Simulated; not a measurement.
# Au4Zr2Sb2Ni4Mn, r2SCAN: a self-consistent calculation at fixed positions

Program: an electronic-structure code (development build), plane waves with its own PAW datasets. The cell is a stack of two films. It was generated, and needn't be a real material.

## Input

Lengths are in Å, energies in eV and positions fractional. Keys for the starting density, mixing and convergence are left out.

```yaml
crystal:
  lattice:
    - [4.496999, -0.045437, 0.004461]
    - [-1.550232, 4.206362, 0.011942]
    - [0.011203, 0.036494, 10.818308]
  atoms:
    - { symbol: Au, position: [0.218537, 0.382702, 0.28657] }
    - { symbol: Au, position: [0.560587, 0.060672, 0.621376] }
    - { symbol: Au, position: [0.56289, 0.071409, 0.124303] }
    - { symbol: Au, position: [0.889869, 0.732128, 0.457447] }
    - { symbol: Zr, position: [0.886934, 0.736596, 0.206509] }
    - { symbol: Zr, position: [0.236458, 0.392327, 0.536961] }
    - { symbol: Sb, position: [0.224499, 0.424681, 0.041645] }
    - { symbol: Sb, position: [0.549726, 0.047314, 0.370329] }
    - { symbol: Ni, position: [0.98227, 0.339253, 0.827617] }
    - { symbol: Ni, position: [0.554198, 0.592616, 0.786727] }
    - { symbol: Ni, position: [0.465819, 0.088879, 0.893086] }
    - { symbol: Ni, position: [0.91016, 0.829689, 0.936803] }
    - { symbol: Mn, position: [0.104077, 0.83734, 0.723824] }
kpoints:
  mp_grid: { grid: [4, 4, 2], shift: [0.0, 0.0, 0.5] }
magnetization:
  spin_polarized: false
scf:
  occupations: { method: fermi_dirac }
  lower_state_search: "off"
hamiltonian:
  pseudopotentials: { kind: paw }
  xc: r2scan
basis:
  ecutwfc: 500
```

## Result

- Free energy: -101323.3725 eV per cell, -7794.1056 eV per atom (its zero depends on the PAW datasets)
- Energy extrapolated to zero smearing: -101323.1622 eV per cell
- Valence electrons: 217
- k-points at the start of the run: 16
- Spin: not polarised

Electrons near each atom are the smooth valence density's integral over a sphere (radii in Å: Au 1.40, Zr 1.40, Sb 1.40, Ni 1.38, Mn 1.40). The spheres may overlap, only waves up to 11 Å⁻¹ are summed, and the values aren't ionic charges.

| Atom | Electrons |
|---|---|
| Au 1 | 18.32 |
| Au 2 | 18.22 |
| Au 3 | 18.24 |
| Au 4 | 18.21 |
| Zr 5 | 10.22 |
| Zr 6 | 10.13 |
| Sb 7 | 13.30 |
| Sb 8 | 13.44 |
| Ni 9 | 17.82 |
| Ni 10 | 17.75 |
| Ni 11 | 17.79 |
| Ni 12 | 17.77 |
| Mn 13 | 14.83 |

Long-wave Fourier components of the smooth valence density, as its integral over the cell times exp(-iG·r), in electrons:

| h k l | d, Å | Re | Im |
|---|---|---|---|
| 0 0 1 | 10.818 | 13.9 | 19.6 |
| 0 0 2 | 5.409 | -10.6 | 24.4 |
| 1 0 0 | 4.204 | -6.42 | 0.17 |
| 0 1 0 | 4.190 | 13.8 | -1.11 |
| 1 0 1 | 3.924 | -3.93 | -0.53 |
| 0 1 1 | 3.916 | -6.26 | -5.10 |
| 1 0 -1 | 3.913 | 6.15 | -1.57 |
| 0 1 -1 | 3.899 | 10.3 | -10.1 |
| 1 -1 0 | 3.696 | -5.33 | -4.38 |
| 0 0 3 | 3.606 | -16.5 | 0.94 |
| 1 -1 -1 | 3.500 | -8.71 | 4.99 |
| 1 -1 1 | 3.495 | 11.8 | 1.20 |
| 1 0 2 | 3.326 | -0.71 | 21.3 |
| 0 1 2 | 3.323 | 10.1 | -5.66 |

This state isn't known to be the ground state.
